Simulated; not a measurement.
# Ge4Pd4, PBE with spin-orbit coupling: a self-consistent calculation at fixed positions

Program: an electronic-structure code (development build), plane waves with its own PAW datasets. The cell is a known structure type with other elements put in, at an estimated volume. It was generated, and needn't be a real material.

## Input

Lengths are in Å, energies in eV and positions fractional. Keys for the starting density, mixing and convergence are left out.

```yaml
crystal:
  lattice:
    - [7.179991, 0.0, 0.0]
    - [0.0, 3.421399, 0.0]
    - [0.0, 0.0, 5.148621]
  atoms:
    - { symbol: Ge, position: [0.0336, 0.25, 0.6205] }
    - { symbol: Ge, position: [0.4664, 0.75, 0.1205] }
    - { symbol: Ge, position: [0.5336, 0.25, 0.8795] }
    - { symbol: Ge, position: [0.9664, 0.75, 0.3795] }
    - { symbol: Pd, position: [0.1794, 0.25, 0.113], spin: 1, spin_axis: [0.0, 0.0, 1.0] }
    - { symbol: Pd, position: [0.3206, 0.75, 0.613], spin: 1, spin_axis: [0.0, 0.0, 1.0] }
    - { symbol: Pd, position: [0.6794, 0.25, 0.387], spin: 1, spin_axis: [0.0, 0.0, 1.0] }
    - { symbol: Pd, position: [0.8206, 0.75, 0.887], spin: 1, spin_axis: [0.0, 0.0, 1.0] }
kpoints:
  mp_grid: { grid: [3, 5, 4], shift: [0.5, 0.5, 0.0] }
magnetization:
  noncollinear: true
  spin_orbit: true
scf:
  occupations: { method: cold, width: 0.0837 }
hamiltonian:
  pseudopotentials: { kind: paw_fr }
  xc: pbe
basis:
  ecutwfc: 420
```

## Result

- Free energy: -45078.0259 eV per cell, -5634.7532 eV per atom (its zero depends on the PAW datasets)
- Energy extrapolated to zero smearing: -45078.0258 eV per cell
- Valence electrons: 128
- k-points at the start of the run: 18
- Spin: spinor wavefunctions, with every site's spin moment under 0.01 μB

Electrons near each atom are the smooth valence density's integral over a sphere (radii in Å: Ge 1.40, Pd 1.40). The spheres may overlap, only waves up to 11 Å⁻¹ are summed, and the values aren't ionic charges.

| Atom | Electrons |
|---|---|
| Ge 1 | 13.52 |
| Ge 2 | 13.52 |
| Ge 3 | 13.52 |
| Ge 4 | 13.52 |
| Pd 5 | 17.29 |
| Pd 6 | 17.29 |
| Pd 7 | 17.29 |
| Pd 8 | 17.29 |

Long-wave Fourier components of the smooth valence density, as its integral over the cell times exp(-iG·r), in electrons:

| h k l | d, Å | Re | Im |
|---|---|---|---|
| 1 0 1 | 4.184 | -13.6 | 0.00 |
| 1 0 -1 | 4.184 | -13.6 | 0.00 |
| 2 0 0 | 3.590 | 5.45 | 0.00 |
| 2 0 1 | 2.945 | -12.5 | 0.00 |
| 2 0 -1 | 2.945 | 12.5 | 0.00 |
| 0 1 1 | 2.850 | -3.46 | 0.00 |
| 0 1 -1 | 2.850 | 3.46 | 0.00 |
| 1 1 1 | 2.649 | -23.2 | 0.00 |
| 1 1 -1 | 2.649 | -23.2 | 0.00 |
| 1 -1 1 | 2.649 | 23.2 | 0.00 |
| 1 -1 -1 | 2.649 | 23.2 | 0.00 |
| 0 0 2 | 2.574 | 8.31 | 0.00 |
| 2 1 0 | 2.477 | -44.2 | 0.00 |
| 2 -1 0 | 2.477 | 44.2 | 0.00 |

This state isn't known to be the ground state.
